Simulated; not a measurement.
# BaIn4Ir2, LDA with spin-orbit coupling: a self-consistent calculation at fixed positions

Program: an electronic-structure code (development build), plane waves with its own PAW datasets. The cell is a crystal's, with a point defect. It was generated, and needn't be a real material.

## Input

Lengths are in Å, energies in eV and positions fractional. Keys for the starting density, mixing and convergence are left out.

```yaml
crystal:
  lattice:
    - [4.388482, -0.027136, 0.107348]
    - [2.229478, -5.944965, -0.062478]
    - [-0.195178, -0.16263, -8.257666]
  atoms:
    - { symbol: Ba, position: [0.064393, 0.915295, 0.741823] }
    - { symbol: In, position: [0.309358, 0.344863, 0.924952] }
    - { symbol: In, position: [0.668822, 0.667836, 0.454035] }
    - { symbol: In, position: [0.655562, 0.667447, 0.056468] }
    - { symbol: In, position: [0.347426, 0.30953, 0.561814] }
    - { symbol: Ir, position: [0.816068, 0.427926, 0.74307], spin: 1, spin_axis: [-0.02362, -0.01969, -0.99953] }
    - { symbol: Ir, position: [0.215451, 0.54362, 0.23287], spin: 1, spin_axis: [-0.02362, -0.01969, -0.99953] }
kpoints:
  mp_grid: { grid: [5, 3, 3], shift: [0.5, 0.0, 0.0] }
magnetization:
  noncollinear: true
  spin_orbit: true
scf:
  occupations: { method: fermi_dirac, width: 0.0638 }
hamiltonian:
  pseudopotentials: { kind: paw_fr }
  xc: lda
basis:
  ecutwfc: 420
```

## Result

- Free energy: -51006.7972 eV per cell, -7286.6853 eV per atom (its zero depends on the PAW datasets)
- Energy extrapolated to zero smearing: -51006.7631 eV per cell
- Valence electrons: 96
- k-points at the start of the run: 45
- Spin: spinor wavefunctions, with every site's spin moment under 0.01 μB

Electrons near each atom are the smooth valence density's integral over a sphere (radii in Å: Ba 1.40, In 1.40, Ir 1.40). The spheres may overlap, only waves up to 11 Å⁻¹ are summed, and the values aren't ionic charges.

| Atom | Electrons |
|---|---|
| Ba 1 | 7.40 |
| In 2 | 11.63 |
| In 3 | 11.45 |
| In 4 | 11.51 |
| In 5 | 11.52 |
| Ir 6 | 16.04 |
| Ir 7 | 15.73 |

Long-wave Fourier components of the smooth valence density, as its integral over the cell times exp(-iG·r), in electrons:

| h k l | d, Å | Re | Im |
|---|---|---|---|
| 0 0 1 | 8.246 | -0.08 | 10.8 |
| 0 1 0 | 5.928 | -42.3 | 0.93 |
| 0 1 1 | 4.906 | 17.0 | 6.91 |
| 0 1 -1 | 4.725 | -22.2 | -3.55 |
| 1 1 0 | 4.130 | -13.1 | -0.27 |
| 0 0 2 | 4.123 | -3.20 | -4.42 |
| 1 0 0 | 4.094 | -5.90 | -3.29 |
| 1 0 -1 | 3.756 | 10.6 | -9.06 |
| 1 1 -1 | 3.741 | -11.6 | -1.73 |
| 1 1 1 | 3.647 | 12.6 | 4.09 |
| 1 0 1 | 3.584 | -7.95 | 3.15 |
| 0 1 2 | 3.449 | 6.67 | 3.45 |
| 0 1 -2 | 3.323 | 3.90 | 0.30 |
| 1 0 -2 | 2.995 | -20.7 | 3.06 |

This state isn't known to be the ground state.
